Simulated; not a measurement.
# Ir2Mn4S8, r2SCAN: a self-consistent calculation at fixed positions

Program: an electronic-structure code (development build), plane waves with its own PAW datasets. The cell is a known structure type with other elements put in, at an estimated volume. It was generated, and needn't be a real material.

## Input

Lengths are in Å, energies in eV and positions fractional. Keys for the starting density, mixing and convergence are left out.

```yaml
crystal:
  lattice:
    - [0.0, 5.144059, 5.144059]
    - [5.144059, 0.0, 5.144059]
    - [5.144059, 5.144059, 0.0]
  atoms:
    - { symbol: Ir, position: [0.0, 0.0, 0.0] }
    - { symbol: Ir, position: [0.25, 0.25, 0.25] }
    - { symbol: Mn, position: [0.625, 0.625, 0.625] }
    - { symbol: Mn, position: [0.125, 0.625, 0.625] }
    - { symbol: Mn, position: [0.625, 0.625, 0.125] }
    - { symbol: Mn, position: [0.625, 0.125, 0.625] }
    - { symbol: S, position: [0.373, 0.373, 0.373] }
    - { symbol: S, position: [0.369, 0.877, 0.877] }
    - { symbol: S, position: [0.373, 0.373, 0.881] }
    - { symbol: S, position: [0.877, 0.369, 0.877] }
    - { symbol: S, position: [0.881, 0.373, 0.373] }
    - { symbol: S, position: [0.877, 0.877, 0.877] }
    - { symbol: S, position: [0.373, 0.881, 0.373] }
    - { symbol: S, position: [0.877, 0.877, 0.369] }
kpoints:
  mp_grid: { grid: [3, 3, 3], shift: [0.0, 0.0, 0.0] }
magnetization:
  spin_polarized: false
scf:
  occupations: { method: fermi_dirac, width: 0.0115 }
  lower_state_search: "off"
hamiltonian:
  pseudopotentials: { kind: paw }
  xc: r2scan
basis:
  ecutwfc: 500
```

## Result

- Free energy: -46756.2902 eV per cell, -3339.7350 eV per atom (its zero depends on the PAW datasets)
- Energy extrapolated to zero smearing: -46756.2794 eV per cell
- Valence electrons: 142
- k-points at the start of the run: 4
- Spin: not polarised

Electrons near each atom are the smooth valence density's integral over a sphere (radii in Å: Ir 1.40, Mn 1.40, S 1.32). The spheres may overlap, only waves up to 11 Å⁻¹ are summed, and the values aren't ionic charges.

| Atom | Electrons |
|---|---|
| Ir 1 | 16.44 |
| Ir 2 | 16.44 |
| Mn 3 | 14.05 |
| Mn 4 | 14.05 |
| Mn 5 | 14.05 |
| Mn 6 | 14.05 |
| S 7 | 5.44 |
| S 8 | 5.44 |
| S 9 | 5.44 |
| S 10 | 5.44 |
| S 11 | 5.44 |
| S 12 | 5.44 |
| S 13 | 5.44 |
| S 14 | 5.44 |

Long-wave Fourier components of the smooth valence density, as its integral over the cell times exp(-iG·r), in electrons:

| h k l | d, Å | Re | Im |
|---|---|---|---|
| 0 0 1 | 5.940 | -3.84 | 3.84 |
| 0 1 0 | 5.940 | -3.84 | 3.84 |
| 1 0 0 | 5.940 | -3.84 | 3.84 |
| 1 1 1 | 5.940 | -3.84 | -3.84 |
| 0 1 -1 | 3.637 | 23.0 | 0.00 |
| 1 0 -1 | 3.637 | 23.0 | 0.00 |
| 1 1 2 | 3.637 | 23.0 | 0.00 |
| 1 2 1 | 3.637 | 23.0 | 0.00 |
| 1 -1 0 | 3.637 | 23.0 | 0.00 |
| 2 1 1 | 3.637 | 23.0 | 0.00 |
| 0 1 2 | 3.102 | 25.2 | 25.2 |
| 0 2 1 | 3.102 | 25.2 | 25.2 |
| 1 0 2 | 3.102 | 25.2 | 25.2 |
| 1 1 -1 | 3.102 | 25.2 | -25.2 |

This state isn't known to be the ground state.
